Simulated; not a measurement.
# F12Cr2Hg2, a composed functional: a self-consistent calculation at fixed positions

Program: an electronic-structure code (development build), plane waves with its own PAW datasets. The cell is a slab in vacuum. It was generated, and needn't be a real material.

## Input

Lengths are in Å, energies in eV and positions fractional. Keys for the starting density, mixing and convergence are left out.

```yaml
crystal:
  lattice:
    - [5.108363, 0.0, 0.0]
    - [0.040258, 5.628647, 0.0]
    - [0.0, 0.0, 17.264252]
  atoms:
    - { symbol: F, position: [0.013942, 0.117085, 0.164665] }
    - { symbol: F, position: [0.540059, 0.534933, 0.385155] }
    - { symbol: F, position: [0.477485, 0.97738, 0.098644] }
    - { symbol: F, position: [0.999147, 0.406707, 0.315437] }
    - { symbol: F, position: [0.002052, 0.851608, 0.029836] }
    - { symbol: F, position: [0.521699, 0.272159, 0.248965] }
    - { symbol: F, position: [0.829519, 0.578852, 0.18699] }
    - { symbol: F, position: [0.356433, 0.010355, 0.402532] }
    - { symbol: F, position: [0.850175, 0.284994, 0.037637] }
    - { symbol: F, position: [0.379745, 0.7139, 0.253454] }
    - { symbol: F, position: [0.322075, 0.418672, 0.102744] }
    - { symbol: F, position: [0.84601, 0.849496, 0.32081] }
    - { symbol: Cr, position: [0.165938, 0.13225, 0.067312] }
    - { symbol: Cr, position: [0.68814, 0.56377, 0.282177] }
    - { symbol: Hg, position: [0.668795, 0.632151, 0.066612] }
    - { symbol: Hg, position: [0.188494, 0.054518, 0.28603] }
kpoints:
  mp_grid: { grid: [4, 3, 1], shift: [0.5, 0.5, 0.0] }
magnetization:
  spin_polarized: false
scf:
  occupations: { method: fermi_dirac }
  lower_state_search: "off"
hamiltonian:
  pseudopotentials: { kind: paw }
  xc: { exchange: r2scan, correlation: pbesol }
basis:
  ecutwfc: 500
```

## Result

- Free energy: -44186.6271 eV per cell, -2761.6642 eV per atom (its zero depends on the PAW datasets)
- Energy extrapolated to zero smearing: -44186.3098 eV per cell
- Valence electrons: 152
- k-points at the start of the run: 6
- Spin: not polarised

Electrons near each atom are the smooth valence density's integral over a sphere (radii in Å: F 0.96, Cr 1.40, Hg 1.40). The spheres may overlap, only waves up to 11 Å⁻¹ are summed, and the values aren't ionic charges.

| Atom | Electrons |
|---|---|
| F 1 | 6.72 |
| F 2 | 6.58 |
| F 3 | 6.73 |
| F 4 | 6.70 |
| F 5 | 6.75 |
| F 6 | 6.72 |
| F 7 | 6.76 |
| F 8 | 6.57 |
| F 9 | 6.75 |
| F 10 | 6.73 |
| F 11 | 6.72 |
| F 12 | 6.70 |
| Cr 13 | 14.09 |
| Cr 14 | 14.36 |
| Hg 15 | 18.36 |
| Hg 16 | 18.40 |

Long-wave Fourier components of the smooth valence density, as its integral over the cell times exp(-iG·r), in electrons:

| h k l | d, Å | Re | Im |
|---|---|---|---|
| 0 0 1 | 17.264 | 37.2 | -105 |
| 0 0 2 | 8.632 | -18.4 | -16.1 |
| 0 0 3 | 5.755 | 38.2 | -17.9 |
| 0 1 0 | 5.629 | 0.25 | 0.50 |
| 0 1 1 | 5.351 | -1.51 | -0.64 |
| 0 1 -1 | 5.351 | -0.73 | -3.12 |
| 1 0 0 | 5.108 | -0.99 | 1.64 |
| 1 0 1 | 4.898 | 7.14 | 10.0 |
| 1 0 -1 | 4.898 | 9.92 | 5.23 |
| 0 1 2 | 4.715 | -1.18 | 3.32 |
| 0 1 -2 | 4.715 | 7.58 | -0.98 |
| 1 0 2 | 4.396 | 4.64 | 1.14 |
| 1 0 -2 | 4.396 | -3.36 | 7.41 |
| 0 0 4 | 4.316 | 8.44 | -58.4 |

This state isn't known to be the ground state.
